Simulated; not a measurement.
# Li4Ag2In2Pt2Ga4, r2SCAN: a self-consistent calculation at fixed positions

Program: an electronic-structure code (development build), plane waves with its own PAW datasets. The cell is a stack of two films. It was generated, and needn't be a real material.

## Input

Lengths are in Å, energies in eV and positions fractional. Keys for the starting density, mixing and convergence are left out.

```yaml
crystal:
  lattice:
    - [4.307811, 0.015994, 1.6e-05]
    - [2.140054, -3.828864, 0.021991]
    - [5.5e-05, -0.089789, 14.48544]
  atoms:
    - { symbol: Li, position: [0.215257, 0.548028, 0.103288] }
    - { symbol: Li, position: [0.519397, 0.909931, 0.36881] }
    - { symbol: Ag, position: [0.814455, 0.221413, 0.23704] }
    - { symbol: Ag, position: [0.158105, 0.544683, 0.499721] }
    - { symbol: In, position: [0.847179, 0.214984, 0.03278] }
    - { symbol: In, position: [0.18717, 0.598246, 0.291667] }
    - { symbol: Li, position: [0.466988, 0.908379, 0.16302] }
    - { symbol: Li, position: [0.862067, 0.212207, 0.436487] }
    - { symbol: Pt, position: [0.346481, 0.772463, 0.668938] }
    - { symbol: Pt, position: [0.608033, 0.102085, 0.870317] }
    - { symbol: Ga, position: [0.643003, 0.104745, 0.726048] }
    - { symbol: Ga, position: [0.022852, 0.446058, 0.91984] }
    - { symbol: Ga, position: [0.943549, 0.44414, 0.61413] }
    - { symbol: Ga, position: [0.297068, 0.730585, 0.821533] }
kpoints:
  mp_grid: { grid: [5, 5, 2], shift: [0.0, 0.0, 0.0] }
magnetization:
  spin_polarized: false
scf:
  occupations: { method: gaussian, width: 0.0116 }
  lower_state_search: "off"
hamiltonian:
  pseudopotentials: { kind: paw }
  xc: r2scan
basis:
  ecutwfc: 500
```

## Result

- Free energy: -67486.3540 eV per cell, -4820.4539 eV per atom (its zero depends on the PAW datasets)
- Energy extrapolated to zero smearing: -67486.3538 eV per cell
- Valence electrons: 164
- k-points at the start of the run: 26
- Spin: not polarised

Electrons near each atom are the smooth valence density's integral over a sphere (radii in Å: Li 1.40, Ag 1.40, In 1.40, Pt 1.40, Ga 1.40). The spheres may overlap, only waves up to 11 Å⁻¹ are summed, and the values aren't ionic charges.

| Atom | Electrons |
|---|---|
| Li 1 | 2.87 |
| Li 2 | 2.72 |
| Ag 3 | 18.30 |
| Ag 4 | 18.40 |
| In 5 | 11.73 |
| In 6 | 11.70 |
| Li 7 | 2.78 |
| Li 8 | 2.74 |
| Pt 9 | 17.28 |
| Pt 10 | 17.54 |
| Ga 11 | 12.72 |
| Ga 12 | 12.56 |
| Ga 13 | 12.70 |
| Ga 14 | 12.54 |

Long-wave Fourier components of the smooth valence density, as its integral over the cell times exp(-iG·r), in electrons:

| h k l | d, Å | Re | Im |
|---|---|---|---|
| 0 0 1 | 14.485 | -0.17 | 25.8 |
| 0 0 2 | 7.242 | -18.6 | 4.50 |
| 0 0 3 | 4.828 | -2.30 | 27.6 |
| 0 1 0 | 3.837 | -14.9 | -11.0 |
| 1 0 0 | 3.768 | 12.7 | -2.58 |
| 1 1 0 | 3.745 | 17.2 | 18.2 |
| 0 1 1 | 3.720 | 4.71 | -12.0 |
| 0 1 -1 | 3.698 | 32.8 | -26.7 |
| 1 0 -1 | 3.652 | -14.3 | 39.1 |
| 1 0 1 | 3.642 | 2.70 | 1.18 |
| 1 1 1 | 3.631 | 5.41 | -14.2 |
| 0 0 4 | 3.621 | 6.92 | 4.96 |
| 1 1 -1 | 3.620 | 7.49 | 7.35 |
| 0 1 2 | 3.407 | -21.8 | -0.68 |

This state isn't known to be the ground state.
